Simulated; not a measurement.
# NaBiCs2Cl6, PBE: a self-consistent calculation at fixed positions

Program: an electronic-structure code (development build), plane waves with its own PAW datasets. The cell is strained, with displaced atoms. It was generated, and needn't be a real material.

## Input

Lengths are in Å, energies in eV and positions fractional. Keys for the starting density, mixing and convergence are left out.

```yaml
crystal:
  lattice:
    - [-0.003484, 5.411068, 5.409918]
    - [5.370004, 0.045127, 5.361306]
    - [5.364208, 5.35666, 0.050924]
  atoms:
    - { symbol: Na, position: [0.987321, 0.024985, 0.958528] }
    - { symbol: Bi, position: [0.483266, 0.515408, 0.506056] }
    - { symbol: Cs, position: [0.257942, 0.232009, 0.22637] }
    - { symbol: Cs, position: [0.756661, 0.758048, 0.755668] }
    - { symbol: Cl, position: [0.765511, 0.239972, 0.251934] }
    - { symbol: Cl, position: [0.243526, 0.749918, 0.248906] }
    - { symbol: Cl, position: [0.263033, 0.735945, 0.734867] }
    - { symbol: Cl, position: [0.725967, 0.241737, 0.787671] }
    - { symbol: Cl, position: [0.244285, 0.249526, 0.770678] }
    - { symbol: Cl, position: [0.737025, 0.7732, 0.234349] }
kpoints:
  mp_grid: { grid: [3, 3, 3], shift: [0.5, 0.0, 0.0] }
magnetization:
  spin_polarized: false
scf:
  occupations: { method: fermi_dirac }
  lower_state_search: "off"
hamiltonian:
  pseudopotentials: { kind: paw }
  xc: pbe
basis:
  ecutwfc: 420
```

## Result

- Free energy: -31717.0117 eV per cell, -3171.7012 eV per atom (its zero depends on the PAW datasets)
- Energy extrapolated to zero smearing: -31717.0117 eV per cell
- Valence electrons: 84
- k-points at the start of the run: 14
- Spin: not polarised

Electrons near each atom are the smooth valence density's integral over a sphere (radii in Å: Na 1.40, Bi 1.40, Cs 1.40, Cl 1.28). The spheres may overlap, only waves up to 11 Å⁻¹ are summed, and the values aren't ionic charges.

| Atom | Electrons |
|---|---|
| Na 1 | 8.43 |
| Bi 2 | 12.64 |
| Cs 3 | 6.68 |
| Cs 4 | 6.68 |
| Cl 5 | 6.21 |
| Cl 6 | 6.21 |
| Cl 7 | 6.29 |
| Cl 8 | 6.25 |
| Cl 9 | 6.23 |
| Cl 10 | 6.21 |

Long-wave Fourier components of the smooth valence density, as the integral over the cell of the density times exp(-iG·r), in electrons:

| h k l | d, Å | Re | Im |
|---|---|---|---|
| 1 0 0 | 6.234 | -5.13 | -0.57 |
| 1 1 1 | 6.229 | -7.82 | 1.65 |
| 0 1 0 | 6.159 | -2.13 | -0.26 |
| 0 0 1 | 6.150 | -1.07 | 2.27 |
| 0 1 1 | 5.369 | 18.9 | -5.18 |
| 1 0 1 | 5.361 | 18.2 | 3.44 |
| 1 1 0 | 5.359 | 18.7 | 1.06 |
| 2 1 1 | 3.826 | 15.9 | 0.76 |
| 1 -1 0 | 3.797 | 15.8 | 5.05 |
| 1 2 1 | 3.794 | 16.0 | -0.12 |
| 1 0 -1 | 3.792 | 15.7 | 1.61 |
| 1 1 2 | 3.790 | 15.3 | 3.25 |
| 0 1 -1 | 3.755 | 15.8 | -4.19 |
| 2 0 1 | 3.251 | -3.47 | 1.19 |

This state isn't known to be the ground state.
